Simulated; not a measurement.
# Pt2F8, HSE06: a self-consistent calculation at fixed positions

Program: an electronic-structure code (development build), plane waves with its own PAW datasets. The cell is strained, with displaced atoms. It was generated, and needn't be a real material.

## Input

Lengths are in Å, energies in eV and positions fractional. Keys for the starting density, mixing and convergence are left out.

```yaml
crystal:
  lattice:
    - [-0.164146, 4.613996, 2.800805]
    - [-0.034512, -4.773474, 3.060012]
    - [4.866988, 0.012785, -3.097174]
  atoms:
    - { symbol: Pt, position: [0.999824, 0.995422, 0.022013] }
    - { symbol: Pt, position: [0.738496, 0.258731, 0.514595] }
    - { symbol: F, position: [0.273654, 0.021808, 0.319037] }
    - { symbol: F, position: [0.687002, 0.938059, 0.683807] }
    - { symbol: F, position: [0.740592, 0.941508, 0.184182] }
    - { symbol: F, position: [0.761739, 0.498269, 0.82061] }
    - { symbol: F, position: [0.79544, 0.516676, 0.34486] }
    - { symbol: F, position: [0.178911, 0.454512, 0.689662] }
    - { symbol: F, position: [0.168444, 0.407081, 0.179474] }
    - { symbol: F, position: [0.270516, 0.057205, 0.845643] }
kpoints:
  mp_grid: { grid: [3, 2, 2], shift: [0, 0, 0] }
magnetization:
  spin_polarized: false
scf:
  occupations: { method: fermi_dirac, width: 0.0213 }
hamiltonian:
  pseudopotentials: { kind: paw }
  xc: hse06
basis:
  ecutwfc: 420
```

## Result

The hybrid ran on the mesh above. Its free energy and density were then corrected to a 4×4×4 mesh, by adding the change that a PBE run showed between the two meshes.

- Free energy: -31503.8513 eV per cell, -3150.3851 eV per atom (its zero depends on the PAW datasets)
- Valence electrons: 92
- k-points at the start of the run: 8
- Spin: not polarised

Electrons near each atom are the smooth valence density's integral over a sphere (radii in Å: Pt 1.40, F 0.96). The spheres may overlap, only waves up to 11 Å⁻¹ are summed, and the values aren't ionic charges.

| Atom | Electrons |
|---|---|
| Pt 1 | 17.68 |
| Pt 2 | 17.40 |
| F 3 | 6.89 |
| F 4 | 6.70 |
| F 5 | 6.77 |
| F 6 | 6.79 |
| F 7 | 6.64 |
| F 8 | 6.73 |
| F 9 | 6.71 |
| F 10 | 6.67 |

Long-wave Fourier components of the smooth valence density, as the integral over the cell of the density times exp(-iG·r), in electrons:

| h k l | d, Å | Re | Im |
|---|---|---|---|
| 0 0 1 | 4.758 | 0.39 | -0.44 |
| 1 -1 0 | 4.687 | 1.17 | -2.19 |
| 0 1 -1 | 4.572 | 14.7 | 15.8 |
| 1 0 -1 | 4.447 | 16.1 | -10.3 |
| 0 1 0 | 4.407 | 12.7 | -16.2 |
| 1 0 0 | 4.190 | 15.7 | 13.7 |
| 1 -1 -1 | 3.391 | 25.6 | 5.33 |
| 1 -1 1 | 3.289 | 24.4 | -2.58 |
| 1 1 -1 | 2.922 | 0.56 | 0.37 |
| 1 0 -2 | 2.747 | 4.41 | 13.1 |
| 0 1 -2 | 2.747 | 9.06 | -4.81 |
| 1 -2 1 | 2.710 | 8.17 | 9.47 |
| 1 -2 0 | 2.701 | 17.1 | -9.51 |
| 0 1 1 | 2.640 | 11.9 | 4.65 |

This state isn't known to be the ground state.
